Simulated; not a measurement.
# SrP2Ge2, a composed functional: a self-consistent calculation at fixed positions

Program: an electronic-structure code (development build), plane waves with its own PAW datasets. The cell is a known structure type with other elements put in, at an estimated volume. It was generated, and needn't be a real material.

## Input

Lengths are in Å, energies in eV and positions fractional. Keys for the starting density, mixing and convergence are left out.

```yaml
crystal:
  lattice:
    - [0.0, 4.01725, 0.0]
    - [4.01725, 0.0, 0.0]
    - [2.008625, 2.008625, -6.611119]
  atoms:
    - { symbol: Sr, position: [0.0, 0.0, 0.0] }
    - { symbol: P, position: [0.3607, 0.3607, 0.2786] }
    - { symbol: P, position: [0.6393, 0.6393, 0.7214] }
    - { symbol: Ge, position: [0.75, 0.25, 0.5] }
    - { symbol: Ge, position: [0.25, 0.75, 0.5] }
kpoints:
  mp_grid: { grid: [3, 3, 2], shift: [0, 0, 0] }
magnetization:
  spin_polarized: false
scf:
  occupations: { method: fermi_dirac, width: 0.0336 }
hamiltonian:
  pseudopotentials: { kind: paw }
  xc:
    exchange: pbe
    correlation: pbe
    exx: { coeff: 0.423, omega: 0.283 }
basis:
  ecutwfc: 420
```

## Result

The hybrid ran on the mesh above. Its free energy and density were then corrected to a 5×5×3 mesh, by adding the change that a PBE run showed between the two meshes.

- Free energy: -13653.6068 eV per cell, -2730.7214 eV per atom (its zero depends on the PAW datasets)
- Valence electrons: 48
- k-points at the start of the run: 8
- Spin: not polarised

Electrons near each atom are the smooth valence density's integral over a sphere (radii in Å: Sr 1.40, P 1.39, Ge 1.40). The spheres may overlap, only waves up to 11 Å⁻¹ are summed, and the values aren't ionic charges.

| Atom | Electrons |
|---|---|
| Sr 1 | 7.99 |
| P 2 | 4.62 |
| P 3 | 4.62 |
| Ge 4 | 13.01 |
| Ge 5 | 13.01 |

Long-wave Fourier components of the smooth valence density, as its integral over the cell times exp(-iG·r), in electrons:

| h k l | d, Å | Re | Im |
|---|---|---|---|
| 0 0 1 | 6.611 | -18.8 | 0.00 |
| 0 1 0 | 3.844 | 2.35 | 0.00 |
| 0 1 1 | 3.844 | 2.36 | 0.00 |
| 1 0 0 | 3.844 | 2.35 | 0.00 |
| 1 0 1 | 3.844 | 2.36 | 0.00 |
| 0 0 2 | 3.306 | 21.2 | 0.00 |
| 0 1 2 | 2.969 | 7.57 | 0.00 |
| 0 1 -1 | 2.969 | 7.56 | 0.00 |
| 1 0 2 | 2.969 | 7.57 | 0.00 |
| 1 0 -1 | 2.969 | 7.56 | 0.00 |
| 1 1 1 | 2.841 | -11.4 | 0.00 |
| 1 -1 0 | 2.841 | -11.3 | 0.00 |
| 1 1 0 | 2.610 | 21.2 | 0.00 |
| 1 1 2 | 2.610 | 21.2 | 0.00 |

This state isn't known to be the ground state.
